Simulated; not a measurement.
# B2Na2As4K4, r2SCAN: a self-consistent calculation at fixed positions

Program: an electronic-structure code (development build), plane waves with its own PAW datasets. The cell is a known structure type with other elements put in, at an estimated volume. It was generated, and needn't be a real material.

## Input

Lengths are in Å, energies in eV and positions fractional. Keys for the starting density, mixing and convergence are left out.

```yaml
crystal:
  lattice:
    - [0.0, 5.087791, 0.0]
    - [6.387017, -2.543895, 0.0]
    - [-0.064849, 2.543895, -10.546862]
  atoms:
    - { symbol: B, position: [0.5, 0.0, 0.0] }
    - { symbol: Na, position: [0.29713, 0.46063, 0.86637] }
    - { symbol: Na, position: [0.70287, 0.53937, 0.13363] }
    - { symbol: As, position: [0.46684, 0.30779, 0.37411] }
    - { symbol: As, position: [0.53316, 0.69221, 0.62589] }
    - { symbol: K, position: [0.01732, 0.8547, 0.82006] }
    - { symbol: K, position: [0.98268, 0.1453, 0.17994] }
    - { symbol: B, position: [0.5, 0.5, 0.5] }
    - { symbol: As, position: [0.33593, 0.76023, 0.08837] }
    - { symbol: As, position: [0.66407, 0.23977, 0.91163] }
    - { symbol: K, position: [0.17723, 0.7629, 0.40844] }
    - { symbol: K, position: [0.82277, 0.2371, 0.59156] }
kpoints:
  mp_grid: { grid: [4, 3, 2], shift: [0.5, 0.5, 0.0] }
magnetization:
  spin_polarized: false
scf:
  occupations: { method: gaussian, width: 0.0239 }
  lower_state_search: "off"
hamiltonian:
  pseudopotentials: { kind: paw }
  xc: r2scan
basis:
  ecutwfc: 500
```

## Result

- Free energy: -28924.1684 eV per cell, -2410.3474 eV per atom (its zero depends on the PAW datasets)
- Energy extrapolated to zero smearing: -28924.1684 eV per cell
- Valence electrons: 120
- k-points at the start of the run: 12
- Spin: not polarised

Electrons near each atom are the smooth valence density's integral over a sphere (radii in Å: B 1.15, Na 1.40, As 1.40, K 1.40). The spheres may overlap, only waves up to 11 Å⁻¹ are summed, and the values aren't ionic charges.

| Atom | Electrons |
|---|---|
| B 1 | 3.14 |
| Na 2 | 8.27 |
| Na 3 | 8.27 |
| As 4 | 14.39 |
| As 5 | 14.39 |
| K 6 | 7.82 |
| K 7 | 7.82 |
| B 8 | 3.15 |
| As 9 | 14.41 |
| As 10 | 14.41 |
| K 11 | 7.83 |
| K 12 | 7.83 |

Long-wave Fourier components of the smooth valence density, as the integral over the cell of the density times exp(-iG·r), in electrons:

| h k l | d, Å | Re | Im |
|---|---|---|---|
| 0 0 1 | 10.547 | 8.83 | 0.00 |
| 0 1 0 | 6.387 | -13.4 | 0.00 |
| 0 1 -1 | 5.478 | 8.72 | 0.00 |
| 0 1 1 | 5.448 | 1.99 | 0.00 |
| 0 0 2 | 5.273 | 11.2 | 0.00 |
| 1 0 0 | 4.614 | -27.2 | 0.00 |
| 1 -1 1 | 4.614 | -27.2 | 0.00 |
| 1 -1 0 | 4.610 | -5.50 | 0.00 |
| 1 0 1 | 4.610 | -5.50 | 0.00 |
| 0 1 -2 | 4.079 | -30.7 | 0.00 |
| 0 1 2 | 4.054 | 26.4 | 0.00 |
| 1 0 -1 | 3.927 | 12.3 | 0.00 |
| 1 -1 2 | 3.927 | 12.3 | 0.00 |
| 1 -1 -1 | 3.919 | -2.09 | 0.00 |

This state isn't known to be the ground state.
